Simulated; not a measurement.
# Cu2Na2Te2, r2SCAN: a self-consistent calculation at fixed positions

Program: an electronic-structure code (development build), plane waves with its own PAW datasets. The cell matches entry 7221371 of the Crystallography Open Database, at 1.012 times its volume per atom.

## Input

Lengths are in Å, energies in eV and positions fractional. Keys for the starting density, mixing and convergence are left out.

```yaml
crystal:
  lattice:
    - [4.39805, 0.0, 0.0]
    - [0.0, 4.39805, 0.0]
    - [0.0, 0.0, 7.1393]
  atoms:
    - { symbol: Cu, position: [0.75, 0.25, 0.5] }
    - { symbol: Cu, position: [0.25, 0.75, 0.5] }
    - { symbol: Na, position: [0.25, 0.25, 0.166] }
    - { symbol: Na, position: [0.75, 0.75, 0.834] }
    - { symbol: Te, position: [0.25, 0.25, 0.723] }
    - { symbol: Te, position: [0.75, 0.75, 0.277] }
kpoints:
  mp_grid: { grid: [4, 4, 3], shift: [0.0, 0.0, 0.0] }
magnetization:
  spin_polarized: false
scf:
  occupations: { method: cold, width: 0.2564 }
  lower_state_search: "off"
hamiltonian:
  pseudopotentials: { kind: paw }
  xc: r2scan
basis:
  ecutwfc: 500
```

## Result

- Free energy: -30232.7681 eV per cell, -5038.7947 eV per atom (its zero depends on the PAW datasets)
- Energy extrapolated to zero smearing: -30232.7681 eV per cell
- Valence electrons: 88
- k-points at the start of the run: 12
- Spin: not polarised

Electrons near each atom are the smooth valence density's integral over a sphere (radii in Å: Cu 1.40, Na 1.40, Te 1.40). The spheres may overlap, only waves up to 11 Å⁻¹ are summed, and the values aren't ionic charges.

| Atom | Electrons |
|---|---|
| Cu 1 | 18.43 |
| Cu 2 | 18.43 |
| Na 3 | 8.24 |
| Na 4 | 8.24 |
| Te 5 | 14.21 |
| Te 6 | 14.21 |

Long-wave Fourier components of the smooth valence density, as its integral over the cell times exp(-iG·r), in electrons:

| h k l | d, Å | Re | Im |
|---|---|---|---|
| 0 0 1 | 7.139 | -32.5 | 0.00 |
| 0 1 1 | 3.745 | 9.60 | 0.00 |
| 0 1 -1 | 3.745 | -9.60 | 0.00 |
| 1 0 1 | 3.745 | 9.60 | 0.00 |
| 1 0 -1 | 3.745 | -9.60 | 0.00 |
| 0 0 2 | 3.570 | 3.79 | 0.00 |
| 1 1 0 | 3.110 | -3.21 | 0.00 |
| 1 -1 0 | 3.110 | 3.21 | 0.00 |
| 1 1 1 | 2.851 | -32.1 | 0.00 |
| 1 1 -1 | 2.851 | -32.1 | 0.00 |
| 1 -1 1 | 2.851 | 32.1 | 0.00 |
| 1 -1 -1 | 2.851 | 32.1 | 0.00 |
| 0 1 2 | 2.772 | -16.9 | 0.00 |
| 0 1 -2 | 2.772 | 16.9 | 0.00 |

This state isn't known to be the ground state.
